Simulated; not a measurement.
# Zn2AuMo, PBE0: a self-consistent calculation at fixed positions

Program: an electronic-structure code (development build), plane waves with its own PAW datasets. The cell is a known structure type with other elements put in, then strained and with its atoms displaced. It was generated, and needn't be a real material.

## Input

Lengths are in Å, energies in eV and positions fractional. Keys for the starting density, mixing and convergence are left out.

```yaml
crystal:
  lattice:
    - [-0.005046, 3.102262, 3.117869]
    - [3.113863, -0.008706, 3.121529]
    - [3.097177, 3.089236, 0.007979]
  atoms:
    - { symbol: Zn, position: [0.253571, 0.240444, 0.250492] }
    - { symbol: Zn, position: [0.754938, 0.748207, 0.751447] }
    - { symbol: Au, position: [0.98233, 0.997903, 0.019023] }
    - { symbol: Mo, position: [0.514077, 0.482991, 0.509542], spin: 2.0 }
kpoints:
  mp_grid: { grid: [5, 5, 5], shift: [0, 0, 0] }
magnetization:
  spin_polarized: true
scf:
  occupations: { method: fermi_dirac }
hamiltonian:
  pseudopotentials: { kind: paw }
  xc: pbe0
basis:
  ecutwfc: 420
```

## Result

- Free energy: -24744.3128 eV per cell, -6186.0782 eV per atom (its zero depends on the PAW datasets)
- Energy extrapolated to zero smearing: -24744.3098 eV per cell
- Valence electrons: 57
- k-points at the start of the run: 63
- Spin: collinear
- Total spin moment of the cell: about 2.7 μB

Electrons near each atom are the smooth valence density's integral over a sphere (radii in Å: Zn 1.40, Au 1.40, Mo 1.40). The spheres may overlap, only waves up to 11 Å⁻¹ are summed, and the values aren't ionic charges. The spin moments are the program's own, from other spheres that don't overlap.

| Atom | Electrons | Spin moment, μB |
|---|---|---|
| Zn 1 | 11.61 | 0.01 |
| Zn 2 | 11.61 | 0.01 |
| Au 3 | 17.96 | 0.01 |
| Mo 4 | 12.48 | 2.10 |

Long-wave Fourier components of the smooth valence density, as its integral over the cell times exp(-iG·r), in electrons:

| h k l | d, Å | Re | Im |
|---|---|---|---|
| 0 1 0 | 3.600 | 4.87 | -0.79 |
| 1 0 0 | 3.594 | 4.40 | 2.31 |
| 1 1 1 | 3.586 | 3.78 | 0.44 |
| 0 0 1 | 3.574 | 4.33 | -1.06 |
| 1 1 0 | 3.116 | 2.75 | 1.49 |
| 0 1 1 | 3.108 | 2.75 | -1.41 |
| 1 0 1 | 3.100 | 2.71 | -0.73 |
| 1 2 1 | 2.204 | 27.1 | 1.01 |
| 1 -1 0 | 2.203 | 26.9 | -1.05 |
| 2 1 1 | 2.199 | 26.9 | -0.05 |
| 1 0 -1 | 2.196 | 26.8 | 1.43 |
| 0 1 -1 | 2.196 | 26.8 | 2.49 |
| 1 1 2 | 2.187 | 26.8 | -1.48 |
| 1 2 0 | 1.880 | 1.69 | 0.35 |

This state isn't known to be the ground state.
